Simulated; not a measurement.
# Ag6Sn2Zn, PBE: a self-consistent calculation at fixed positions

Program: an electronic-structure code (development build), plane waves with its own PAW datasets. The cell is a crystal's, with a point defect. It was generated, and needn't be a real material.

## Input

Lengths are in Å, energies in eV and positions fractional. Keys for the starting density, mixing and convergence are left out.

```yaml
crystal:
  lattice:
    - [0.015866, 5.626761, 0.05938]
    - [5.06801, -2.798775, -0.039341]
    - [1.335197, -0.096279, -9.243546]
  atoms:
    - { symbol: Ag, position: [0.177393, 0.325121, 0.74788] }
    - { symbol: Sn, position: [0.863354, 0.691785, 0.255043] }
    - { symbol: Zn, position: [0.96802, 0.004778, 0.986923] }
    - { symbol: Ag, position: [0.515139, 0.934962, 0.73437] }
    - { symbol: Sn, position: [0.548816, 0.090847, 0.281575] }
    - { symbol: Ag, position: [0.280983, 0.596816, 0.059615] }
    - { symbol: Ag, position: [0.717868, 0.429751, 0.925511] }
    - { symbol: Ag, position: [0.185045, 0.363216, 0.381974] }
    - { symbol: Ag, position: [0.839141, 0.641192, 0.580703] }
kpoints:
  mp_grid: { grid: [4, 4, 2], shift: [0.0, 0.0, 0.5] }
magnetization:
  spin_polarized: false
scf:
  occupations: { method: fermi_dirac, width: 0.0139 }
  lower_state_search: "off"
hamiltonian:
  pseudopotentials: { kind: paw }
  xc: pbe
basis:
  ecutwfc: 420
```

## Result

- Free energy: -60906.1397 eV per cell, -6767.3489 eV per atom (its zero depends on the PAW datasets)
- Energy extrapolated to zero smearing: -60906.1370 eV per cell
- Valence electrons: 154
- k-points at the start of the run: 16
- Spin: not polarised

Electrons near each atom are the smooth valence density's integral over a sphere (radii in Å: Ag 1.40, Sn 1.40, Zn 1.40). The spheres may overlap, only waves up to 11 Å⁻¹ are summed, and the values aren't ionic charges.

| Atom | Electrons |
|---|---|
| Ag 1 | 17.84 |
| Sn 2 | 12.09 |
| Zn 3 | 10.94 |
| Ag 4 | 17.76 |
| Sn 5 | 11.99 |
| Ag 6 | 17.81 |
| Ag 7 | 17.80 |
| Ag 8 | 17.81 |
| Ag 9 | 17.77 |

Long-wave Fourier components of the smooth valence density, as its integral over the cell times exp(-iG·r), in electrons:

| h k l | d, Å | Re | Im |
|---|---|---|---|
| 0 0 1 | 9.239 | 10.2 | 9.39 |
| 0 1 0 | 5.022 | -25.6 | -1.27 |
| 1 0 0 | 4.927 | 6.46 | -0.34 |
| 1 -1 0 | 4.890 | 2.03 | 8.74 |
| 0 1 1 | 4.708 | 3.12 | 4.10 |
| 0 0 2 | 4.620 | -11.3 | 7.27 |
| 1 -1 -1 | 4.491 | -2.30 | 4.56 |
| 1 0 1 | 4.445 | -9.54 | -5.77 |
| 1 0 -1 | 4.256 | 0.70 | 4.77 |
| 1 -1 1 | 4.171 | -8.90 | 4.37 |
| 0 1 -1 | 4.166 | -5.60 | -2.89 |
| 0 1 2 | 3.676 | 9.89 | 7.96 |
| 1 -1 -2 | 3.518 | 14.4 | -14.0 |
| 1 0 2 | 3.462 | 19.6 | 6.56 |

This state isn't known to be the ground state.
